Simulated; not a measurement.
# Zn2Mn4O8, a composed functional +U: a self-consistent calculation at fixed positions

Program: an electronic-structure code (development build), plane waves with its own PAW datasets. The cell is a known structure type with other elements put in, then strained and with its atoms displaced. It was generated, and needn't be a real material.

## Input

Lengths are in Å, energies in eV and positions fractional. Keys for the starting density, mixing and convergence are left out.

```yaml
crystal:
  lattice:
    - [-0.104495, 4.058687, 4.27016]
    - [4.248835, -0.173626, 4.33929]
    - [3.970115, 3.849098, 0.105094]
  atoms:
    - { symbol: Zn, position: [0.013245, 0.98004, 0.007238] }
    - { symbol: Zn, position: [0.286442, 0.245746, 0.232044] }
    - { symbol: Mn, position: [0.655661, 0.641078, 0.599601] }
    - { symbol: Mn, position: [0.133805, 0.643129, 0.611278] }
    - { symbol: Mn, position: [0.623002, 0.619107, 0.126694] }
    - { symbol: Mn, position: [0.587707, 0.112495, 0.629331] }
    - { symbol: O, position: [0.368811, 0.434164, 0.378888] }
    - { symbol: O, position: [0.387106, 0.841431, 0.8895] }
    - { symbol: O, position: [0.39137, 0.394393, 0.823927] }
    - { symbol: O, position: [0.91107, 0.396081, 0.829934] }
    - { symbol: O, position: [0.819629, 0.389623, 0.380194] }
    - { symbol: O, position: [0.855774, 0.889367, 0.837879] }
    - { symbol: O, position: [0.389277, 0.862711, 0.365251] }
    - { symbol: O, position: [0.873215, 0.868668, 0.393006] }
kpoints:
  mp_grid: { grid: [4, 4, 4], shift: [0.0, 0.5, 0.5] }
magnetization:
  spin_polarized: false
scf:
  occupations: { method: cold, width: 0.1205 }
  lower_state_search: "off"
hamiltonian:
  pseudopotentials: { kind: paw }
  xc: { exchange: { rpw86: 0.37, slater: 0.63 }, correlation: lyp }
  hubbard:
    projectors: all-electron-ortho-atomic
    sites: [{ species: Mn, l: d, u_eff: 6.05 }]
basis:
  ecutwfc: 420
```

## Result

- Free energy: -26389.5322 eV per cell, -1884.9666 eV per atom (its zero depends on the PAW datasets)
- Energy extrapolated to zero smearing: -26389.5322 eV per cell
- Valence electrons: 132
- k-points at the start of the run: 32
- Spin: not polarised

Electrons near each atom are the smooth valence density's integral over a sphere (radii in Å: Zn 1.40, Mn 1.40, O 0.95). The spheres may overlap, only waves up to 11 Å⁻¹ are summed, and the values aren't ionic charges.

| Atom | Electrons |
|---|---|
| Zn 1 | 12.37 |
| Zn 2 | 11.80 |
| Mn 3 | 15.10 |
| Mn 4 | 15.54 |
| Mn 5 | 15.54 |
| Mn 6 | 14.95 |
| O 7 | 5.80 |
| O 8 | 5.76 |
| O 9 | 5.72 |
| O 10 | 5.65 |
| O 11 | 5.68 |
| O 12 | 5.71 |
| O 13 | 5.71 |
| O 14 | 5.83 |

Eigenvalues of the Hubbard occupation matrices (for one spin):

- Mn 3 3d: 0.11 0.25 0.29 0.99 0.99
- Mn 4 3d: 0.10 0.26 0.28 0.99 0.99
- Mn 5 3d: 0.13 0.24 0.32 0.98 0.99
- Mn 6 3d: 0.12 0.24 0.28 0.99 0.99

Long-wave Fourier components of the smooth valence density, as the integral over the cell of the density times exp(-iG·r), in electrons:

| h k l | d, Å | Re | Im |
|---|---|---|---|
| 0 1 0 | 4.991 | -8.67 | 15.1 |
| 1 0 0 | 4.888 | -12.7 | 7.30 |
| 1 1 1 | 4.710 | -7.29 | -14.7 |
| 0 0 1 | 4.558 | -11.8 | 7.81 |
| 1 1 0 | 4.249 | -1.80 | 2.22 |
| 0 1 1 | 4.145 | 2.94 | -0.99 |
| 1 0 1 | 4.027 | 0.91 | 0.34 |
| 1 -1 0 | 3.034 | 16.7 | -3.98 |
| 1 2 1 | 3.032 | 18.8 | 2.11 |
| 2 1 1 | 2.940 | 16.6 | 2.62 |
| 1 0 -1 | 2.907 | 15.4 | -6.24 |
| 0 1 -1 | 2.906 | 16.1 | -4.43 |
| 1 1 2 | 2.762 | 16.7 | 2.32 |
| 0 2 1 | 2.595 | 16.0 | 18.8 |

A later search on this cell and these settings reached a lower state, so the state above isn't the ground state. Spin polarisation was switched off, and a magnetic state may lie much lower.
